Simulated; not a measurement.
# SnBr4, PBEsol: a self-consistent calculation at fixed positions

Program: an electronic-structure code (development build), plane waves with its own PAW datasets. The cell is a known structure type with other elements put in, at an estimated volume. It was generated, and needn't be a real material.

## Input

Lengths are in Å, energies in eV and positions fractional. Keys for the starting density, mixing and convergence are left out.

```yaml
crystal:
  lattice:
    - [5.55737, 0.0, 0.0]
    - [0.0, 5.55737, 0.0]
    - [0.0, 0.0, 5.55737]
  atoms:
    - { symbol: Sn, position: [0.0, 0.0, 0.0] }
    - { symbol: Br, position: [0.25, 0.25, 0.25] }
    - { symbol: Br, position: [0.75, 0.75, 0.25] }
    - { symbol: Br, position: [0.25, 0.75, 0.75] }
    - { symbol: Br, position: [0.75, 0.25, 0.75] }
kpoints:
  mp_grid: { grid: [3, 3, 3], shift: [0.0, 0.0, 0.0] }
magnetization:
  spin_polarized: false
scf:
  occupations: { method: methfessel_paxton, width: 0.0513 }
  lower_state_search: "off"
hamiltonian:
  pseudopotentials: { kind: paw }
  xc: pbesol
basis:
  ecutwfc: 420
```

## Result

- Free energy: -16898.5702 eV per cell, -3379.7140 eV per atom (its zero depends on the PAW datasets)
- Energy extrapolated to zero smearing: -16898.5702 eV per cell
- Valence electrons: 42
- k-points at the start of the run: 4
- Spin: not polarised

Electrons near each atom are the smooth valence density's integral over a sphere (radii in Å: Sn 1.40, Br 1.40). The spheres may overlap, only waves up to 11 Å⁻¹ are summed, and the values aren't ionic charges.

| Atom | Electrons |
|---|---|
| Sn 1 | 12.45 |
| Br 2 | 6.09 |
| Br 3 | 6.09 |
| Br 4 | 6.09 |
| Br 5 | 6.09 |

Long-wave Fourier components of the smooth valence density, as the integral over the cell of the density times exp(-iG·r), in electrons:

| h k l | d, Å | Re | Im |
|---|---|---|---|
| 0 0 1 | 5.557 | 11.5 | 0.00 |
| 0 1 0 | 5.557 | 11.5 | 0.00 |
| 1 0 0 | 5.557 | 11.5 | 0.00 |
| 0 1 1 | 3.930 | 9.51 | 0.00 |
| 0 1 -1 | 3.930 | 9.51 | 0.00 |
| 1 0 1 | 3.930 | 9.51 | 0.00 |
| 1 0 -1 | 3.930 | 9.51 | 0.00 |
| 1 1 0 | 3.930 | 9.51 | 0.00 |
| 1 -1 0 | 3.930 | 9.51 | 0.00 |
| 1 1 1 | 3.208 | 8.55 | 12.8 |
| 1 1 -1 | 3.208 | 8.55 | -12.8 |
| 1 -1 1 | 3.208 | 8.55 | -12.8 |
| 1 -1 -1 | 3.208 | 8.55 | 12.8 |
| 0 0 2 | 2.779 | -2.09 | 0.00 |

This state isn't known to be the ground state.
